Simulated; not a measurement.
# Cu6S6, a composed functional: a self-consistent calculation at fixed positions

Program: an electronic-structure code (development build), plane waves with its own PAW datasets. The cell matches entry 1010920 of the Crystallography Open Database, at 0.991 times its volume per atom.

## Input

Lengths are in Å, energies in eV and positions fractional. Keys for the starting density, mixing and convergence are left out.

```yaml
crystal:
  lattice:
    - [3.79102839, 0.0, 0.0]
    - [-1.8955142, 3.2831283, 0.0]
    - [0.0, 0.0, 16.38257721]
  atoms:
    - { symbol: Cu, position: [0.3333, 0.6667, 0.75] }
    - { symbol: Cu, position: [0.6666, 0.3333, 0.25] }
    - { symbol: Cu, position: [0.3333, 0.6667, 0.093] }
    - { symbol: Cu, position: [0.6666, 0.3333, 0.593] }
    - { symbol: Cu, position: [0.3333, 0.6667, 0.407] }
    - { symbol: Cu, position: [0.6667, 0.3334, 0.907] }
    - { symbol: S, position: [0.0, 0.0, 0.126] }
    - { symbol: S, position: [0.0, 0.0, 0.626] }
    - { symbol: S, position: [0.0, 0.0, 0.374] }
    - { symbol: S, position: [0.0, 0.0, 0.874] }
    - { symbol: S, position: [0.0, 0.0, 0.0] }
    - { symbol: S, position: [0.0, 0.0, 0.5] }
kpoints:
  mp_grid: { grid: [6, 6, 2], shift: [0.0, 0.0, 0.5] }
magnetization:
  spin_polarized: false
scf:
  occupations: { method: fermi_dirac }
  lower_state_search: "off"
hamiltonian:
  pseudopotentials: { kind: paw }
  xc: { exchange: r2scan, correlation: pbe }
basis:
  ecutwfc: 500
```

## Result

- Free energy: -45212.7626 eV per cell, -3767.7302 eV per atom (its zero depends on the PAW datasets)
- Energy extrapolated to zero smearing: -45212.6950 eV per cell
- Valence electrons: 150
- k-points at the start of the run: 36
- Spin: not polarised

Electrons near each atom are the smooth valence density's integral over a sphere (radii in Å: Cu 1.40, S 1.32). The spheres may overlap, only waves up to 11 Å⁻¹ are summed, and the values aren't ionic charges.

| Atom | Electrons |
|---|---|
| Cu 1 | 17.86 |
| Cu 2 | 17.86 |
| Cu 3 | 18.75 |
| Cu 4 | 18.75 |
| Cu 5 | 18.75 |
| Cu 6 | 18.75 |
| S 7 | 5.70 |
| S 8 | 5.70 |
| S 9 | 5.70 |
| S 10 | 5.70 |
| S 11 | 5.82 |
| S 12 | 5.82 |

Long-wave Fourier components of the smooth valence density, as its integral over the cell times exp(-iG·r), in electrons:

| h k l | d, Å | Re | Im |
|---|---|---|---|
| 0 0 2 | 8.191 | 2.51 | 0.00 |
| 0 0 4 | 4.096 | -20.4 | 0.00 |
| 0 1 0 | 3.283 | -27.5 | 0.00 |
| 1 -1 0 | 3.283 | -27.5 | -0.01 |
| 1 0 0 | 3.283 | -27.5 | -0.01 |
| 0 1 1 | 3.219 | 2.70 | 0.00 |
| 0 1 -1 | 3.219 | -2.72 | 0.01 |
| 1 -1 1 | 3.219 | 2.71 | 0.00 |
| 1 -1 -1 | 3.219 | -2.71 | 0.00 |
| 1 0 1 | 3.219 | -2.71 | 0.01 |
| 1 0 -1 | 3.219 | 2.72 | 0.00 |
| 0 1 2 | 3.047 | 8.32 | -0.01 |
| 0 1 -2 | 3.047 | 8.32 | 0.01 |
| 1 -1 2 | 3.047 | 8.32 | 0.00 |

This state isn't known to be the ground state.
